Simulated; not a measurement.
# Dy4InGe4Ni2, a composed functional: a self-consistent calculation at fixed positions

Program: an electronic-structure code (development build), plane waves with its own PAW datasets. The cell is a slab in vacuum. It was generated, and needn't be a real material.

## Input

Lengths are in Å, energies in eV and positions fractional. Keys for the starting density, mixing and convergence are left out.

```yaml
crystal:
  lattice:
    - [9.070143, 0.0, 0.0]
    - [-1.068838, -4.146241, 0.0]
    - [0.0, 0.0, 22.25642358]
  atoms:
    - { symbol: Dy, position: [0.758442, 0.385324, 0.40172657] }
    - { symbol: Dy, position: [0.866705, 0.435791, 0.55991895] }
    - { symbol: Dy, position: [0.446394, 0.225229, 0.51482535] }
    - { symbol: Dy, position: [0.180598, 0.586774, 0.44408935] }
    - { symbol: In, position: [0.602376, 0.812238, 0.61808779] }
    - { symbol: Ge, position: [0.381814, 0.202893, 0.38191221] }
    - { symbol: Ge, position: [0.255944, 0.623866, 0.57815213] }
    - { symbol: Ge, position: [0.958648, 0.979123, 0.47158811] }
    - { symbol: Ge, position: [0.674333, 0.813533, 0.48954039] }
    - { symbol: Ni, position: [0.126635, 0.065576, 0.55683965] }
    - { symbol: Ni, position: [0.499531, 0.749624, 0.39564206] }
kpoints:
  mp_grid: { grid: [2, 4, 1], shift: [0.0, 0.5, 0.0] }
magnetization:
  spin_polarized: false
scf:
  occupations: { method: fermi_dirac }
hamiltonian:
  pseudopotentials: { kind: paw }
  xc: { exchange: r2scan, correlation: pbe }
efield:
  axis: 3
  dipole_correction: true
  amplitude: 0.153
basis:
  ecutwfc: 500
```

## Result

- Free energy: -76959.8121 eV per cell, -6996.3466 eV per atom (its zero depends on the PAW datasets)
- Energy extrapolated to zero smearing: -76959.1580 eV per cell
- Valence electrons: 185
- k-points at the start of the run: 4
- Spin: not polarised

Electrons near each atom are the smooth valence density's integral over a sphere (radii in Å: Dy 1.40, In 1.40, Ge 1.40, Ni 1.38). The spheres may overlap, only waves up to 11 Å⁻¹ are summed, and the values aren't ionic charges.

| Atom | Electrons |
|---|---|
| Dy 1 | 17.78 |
| Dy 2 | 17.76 |
| Dy 3 | 17.78 |
| Dy 4 | 17.76 |
| In 5 | 11.32 |
| Ge 6 | 12.97 |
| Ge 7 | 12.91 |
| Ge 8 | 13.18 |
| Ge 9 | 13.18 |
| Ni 10 | 17.58 |
| Ni 11 | 17.55 |

Long-wave Fourier components of the smooth valence density, as its integral over the cell times exp(-iG·r), in electrons:

| h k l | d, Å | Re | Im |
|---|---|---|---|
| 0 0 1 | 22.256 | -163 | -11.4 |
| 0 0 2 | 11.128 | 107 | 15.7 |
| 1 0 0 | 8.783 | -14.9 | -3.15 |
| 1 0 1 | 8.170 | 9.69 | 16.2 |
| 1 0 -1 | 8.170 | 6.93 | -8.99 |
| 0 0 3 | 7.419 | -41.2 | -9.96 |
| 1 0 2 | 6.894 | 2.81 | -24.3 |
| 1 0 -2 | 6.894 | 11.0 | 15.5 |
| 1 0 3 | 5.668 | -12.7 | 23.1 |
| 1 0 -3 | 5.668 | -28.3 | -14.7 |
| 0 0 4 | 5.564 | -11.5 | -3.56 |
| 1 0 4 | 4.700 | 12.5 | -12.0 |
| 1 0 -4 | 4.700 | 33.2 | 8.73 |
| 0 0 5 | 4.451 | 36.9 | 18.5 |

This state isn't known to be the ground state.
